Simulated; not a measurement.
# PtRuBr6, PBE: a self-consistent calculation at fixed positions

Program: an electronic-structure code (development build), plane waves with its own PAW datasets. The cell is a known structure type with other elements put in, then strained and with its atoms displaced. It was generated, and needn't be a real material.

## Input

Lengths are in Å, energies in eV and positions fractional. Keys for the starting density, mixing and convergence are left out.

```yaml
crystal:
  lattice:
    - [6.639921, 0.014459, 0.047111]
    - [-3.307439, 5.756156, -0.050429]
    - [0.035025, -3.870822, 6.101074]
  atoms:
    - { symbol: Pt, position: [0.963644, 0.966462, 0.9845] }
    - { symbol: Ru, position: [0.504777, 0.994568, 0.470044] }
    - { symbol: Br, position: [0.208852, 0.873759, 0.699368] }
    - { symbol: Br, position: [0.888349, 0.129145, 0.767992] }
    - { symbol: Br, position: [0.65285, 0.535974, 0.75981] }
    - { symbol: Br, position: [0.755927, 0.085667, 0.254898] }
    - { symbol: Br, position: [0.127733, 0.872052, 0.225244] }
    - { symbol: Br, position: [0.357021, 0.466321, 0.253477] }
kpoints:
  mp_grid: { grid: [3, 4, 3], shift: [0.0, 0.5, 0.5] }
magnetization:
  spin_polarized: false
scf:
  occupations: { method: fermi_dirac }
  lower_state_search: "off"
hamiltonian:
  pseudopotentials: { kind: paw }
  xc: pbe
basis:
  ecutwfc: 420
```

## Result

- Free energy: -35100.1706 eV per cell, -4387.5213 eV per atom (its zero depends on the PAW datasets)
- Energy extrapolated to zero smearing: -35100.0440 eV per cell
- Valence electrons: 76
- k-points at the start of the run: 18
- Spin: not polarised

Electrons near each atom are the smooth valence density's integral over a sphere (radii in Å: Pt 1.40, Ru 1.40, Br 1.40). The spheres may overlap, only waves up to 11 Å⁻¹ are summed, and the values aren't ionic charges.

| Atom | Electrons |
|---|---|
| Pt 1 | 17.18 |
| Ru 2 | 14.85 |
| Br 3 | 6.04 |
| Br 4 | 6.06 |
| Br 5 | 6.32 |
| Br 6 | 6.25 |
| Br 7 | 6.07 |
| Br 8 | 6.01 |

Long-wave Fourier components of the smooth valence density, as its integral over the cell times exp(-iG·r), in electrons:

| h k l | d, Å | Re | Im |
|---|---|---|---|
| 0 0 1 | 6.082 | 1.72 | -1.29 |
| 0 1 -1 | 5.511 | 2.24 | 3.85 |
| 1 0 0 | 5.509 | 4.27 | 3.74 |
| 1 -1 0 | 5.451 | 4.63 | 0.99 |
| 1 -1 1 | 4.897 | 33.1 | 4.23 |
| 1 0 -1 | 4.856 | 32.4 | -1.02 |
| 0 1 0 | 4.852 | 31.8 | 4.54 |
| 0 1 -2 | 3.593 | 16.5 | -1.57 |
| 1 0 1 | 3.591 | 18.9 | 8.04 |
| 1 -1 -1 | 3.543 | 19.7 | -3.40 |
| 1 1 -1 | 3.332 | 10.4 | 1.44 |
| 2 -1 0 | 3.320 | 11.6 | 1.69 |
| 1 -2 1 | 3.319 | 17.0 | 0.13 |
| 1 -1 2 | 3.104 | -3.53 | 0.04 |

This state isn't known to be the ground state.
